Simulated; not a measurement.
# Se2Hf2S6, a composed functional: a self-consistent calculation at fixed positions

Program: an electronic-structure code (development build), plane waves with its own PAW datasets. The cell is a known structure type with other elements put in, then strained and with its atoms displaced. It was generated, and needn't be a real material.

## Input

Lengths are in Å, energies in eV and positions fractional. Keys for the starting density, mixing and convergence are left out.

```yaml
crystal:
  lattice:
    - [3.881625, -0.047677, 0.175226]
    - [2.017795, -5.995754, 0.149048]
    - [-0.428954, 0.093142, -9.639859]
  atoms:
    - { symbol: Se, position: [0.703123, 0.483022, 0.7714] }
    - { symbol: Se, position: [0.254726, 0.485233, 0.240114] }
    - { symbol: Hf, position: [0.020395, 0.001579, 0.999816] }
    - { symbol: Hf, position: [0.964854, 0.013815, 0.501672] }
    - { symbol: S, position: [0.373911, 0.235146, 0.933281] }
    - { symbol: S, position: [0.678353, 0.690957, 0.446606] }
    - { symbol: S, position: [0.625532, 0.724959, 0.080069] }
    - { symbol: S, position: [0.430748, 0.295367, 0.574842] }
    - { symbol: S, position: [0.057898, 0.797403, 0.741569] }
    - { symbol: S, position: [0.92884, 0.113793, 0.248447] }
kpoints:
  mp_grid: { grid: [5, 3, 2], shift: [0.5, 0.5, 0.5] }
magnetization:
  spin_polarized: false
scf:
  occupations: { method: cold, width: 0.1517 }
  lower_state_search: "off"
hamiltonian:
  pseudopotentials: { kind: paw }
  xc: { exchange: r2scan, correlation: pbesol }
basis:
  ecutwfc: 500
```

## Result

- Free energy: -47913.2241 eV per cell, -4791.3224 eV per atom (its zero depends on the PAW datasets)
- Energy extrapolated to zero smearing: -47913.2194 eV per cell
- Valence electrons: 120
- k-points at the start of the run: 15
- Spin: not polarised

Electrons near each atom are the smooth valence density's integral over a sphere (radii in Å: Se 1.40, Hf 1.40, S 1.32). The spheres may overlap, only waves up to 11 Å⁻¹ are summed, and the values aren't ionic charges.

| Atom | Electrons |
|---|---|
| Se 1 | 14.63 |
| Se 2 | 14.53 |
| Hf 3 | 23.86 |
| Hf 4 | 23.75 |
| S 5 | 5.41 |
| S 6 | 5.17 |
| S 7 | 5.25 |
| S 8 | 5.35 |
| S 9 | 5.22 |
| S 10 | 5.32 |

Long-wave Fourier components of the smooth valence density, as its integral over the cell times exp(-iG·r), in electrons:

| h k l | d, Å | Re | Im |
|---|---|---|---|
| 0 0 1 | 9.610 | 2.50 | 0.39 |
| 0 1 0 | 5.970 | 19.0 | -3.71 |
| 0 1 -1 | 5.113 | -0.41 | 2.00 |
| 0 1 1 | 5.030 | 0.17 | -0.46 |
| 0 0 2 | 4.805 | 19.5 | -0.29 |
| 0 1 -2 | 3.777 | 56.1 | 1.07 |
| 0 1 2 | 3.710 | 58.1 | -1.92 |
| 1 1 0 | 3.707 | 40.1 | 3.05 |
| 1 0 0 | 3.655 | 30.7 | 3.14 |
| 1 1 -1 | 3.569 | -15.7 | -12.0 |
| 1 0 -1 | 3.509 | 16.3 | -4.10 |
| 1 1 1 | 3.357 | 13.7 | -2.28 |
| 1 0 1 | 3.331 | -17.1 | -10.6 |
| 0 0 3 | 3.203 | -6.95 | 1.74 |

This state isn't known to be the ground state.
